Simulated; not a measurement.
# Si4V4Nd2, r2SCAN: a self-consistent calculation at fixed positions

Program: an electronic-structure code (development build), plane waves with its own PAW datasets. The cell is a known structure type with other elements put in, at an estimated volume. It was generated, and needn't be a real material.

## Input

Lengths are in Å, energies in eV and positions fractional. Keys for the starting density, mixing and convergence are left out.

```yaml
crystal:
  lattice:
    - [4.000253, 4.000253, 0.0]
    - [-4.000253, 4.000253, 0.0]
    - [2.000127, 2.000127, -5.344824]
  atoms:
    - { symbol: Si, position: [0.375, 0.0, 0.25] }
    - { symbol: Si, position: [0.875, 0.5, 0.25] }
    - { symbol: Si, position: [0.125, 0.5, 0.75] }
    - { symbol: Si, position: [0.625, 0.0, 0.75] }
    - { symbol: V, position: [0.0, 0.75, 0.5], spin: 2.0 }
    - { symbol: V, position: [0.5, 0.25, 0.5], spin: 2.0 }
    - { symbol: V, position: [0.0, 0.25, 0.5], spin: 2.0 }
    - { symbol: V, position: [0.5, 0.75, 0.5], spin: 2.0 }
    - { symbol: Nd, position: [0.0, 0.0, 0.0], spin: 3.0 }
    - { symbol: Nd, position: [0.5, 0.5, 0.0], spin: 3.0 }
kpoints:
  mp_grid: { grid: [4, 3, 4], shift: [0.0, 0.0, 0.0] }
magnetization:
  spin_polarized: true
scf:
  occupations: { method: fermi_dirac, width: 0.014 }
hamiltonian:
  pseudopotentials: { kind: paw }
  xc: r2scan
basis:
  ecutwfc: 500
```

## Result

- Free energy: -28920.3017 eV per cell, -2892.0302 eV per atom (its zero depends on the PAW datasets)
- Energy extrapolated to zero smearing: -28920.3005 eV per cell
- Valence electrons: 96
- k-points at the start of the run: 26 (the crystal's symmetry wasn't imposed)
- Spin: collinear
- Total spin moment of the cell: about 6.7 μB

Electrons near each atom are the smooth valence density's integral over a sphere (radii in Å: Si 1.40, V 1.40, Nd 1.40). The spheres may overlap, only waves up to 11 Å⁻¹ are summed, and the values aren't ionic charges. The spin moments are the program's own, from other spheres that don't overlap.

| Atom | Electrons | Spin moment, μB |
|---|---|---|
| Si 1 | 3.81 | -0.02 |
| Si 2 | 3.81 | -0.02 |
| Si 3 | 3.81 | -0.02 |
| Si 4 | 3.81 | -0.02 |
| V 5 | 12.46 | 0.47 |
| V 6 | 12.46 | -0.49 |
| V 7 | 12.46 | -0.50 |
| V 8 | 12.46 | 0.48 |
| Nd 9 | 11.53 | 3.14 |
| Nd 10 | 11.53 | 3.14 |

Long-wave Fourier components of the smooth valence density, as its integral over the cell times exp(-iG·r), in electrons:

| h k l | d, Å | Re | Im |
|---|---|---|---|
| 0 1 0 | 5.657 | 0.00 | -0.02 |
| 0 0 1 | 5.345 | -23.3 | 0.00 |
| 1 1 1 | 3.747 | 11.5 | 0.00 |
| 1 -1 1 | 3.747 | 11.5 | 0.00 |
| 1 1 0 | 3.747 | 11.5 | 0.00 |
| 1 -1 0 | 3.747 | 11.5 | 0.00 |
| 0 2 0 | 2.829 | -16.1 | 0.00 |
| 2 0 1 | 2.829 | -16.1 | 0.00 |
| 0 0 2 | 2.672 | 38.2 | 0.00 |
| 1 1 2 | 2.661 | 13.2 | 0.00 |
| 1 -1 2 | 2.661 | 13.2 | 0.00 |
| 1 1 -1 | 2.661 | 13.2 | 0.00 |
| 1 -1 -1 | 2.661 | 13.2 | 0.00 |
| 2 1 1 | 2.530 | 0.00 | 0.03 |

This state isn't known to be the ground state. An open f shell has many self-consistent states, and a run often ends in a higher one.
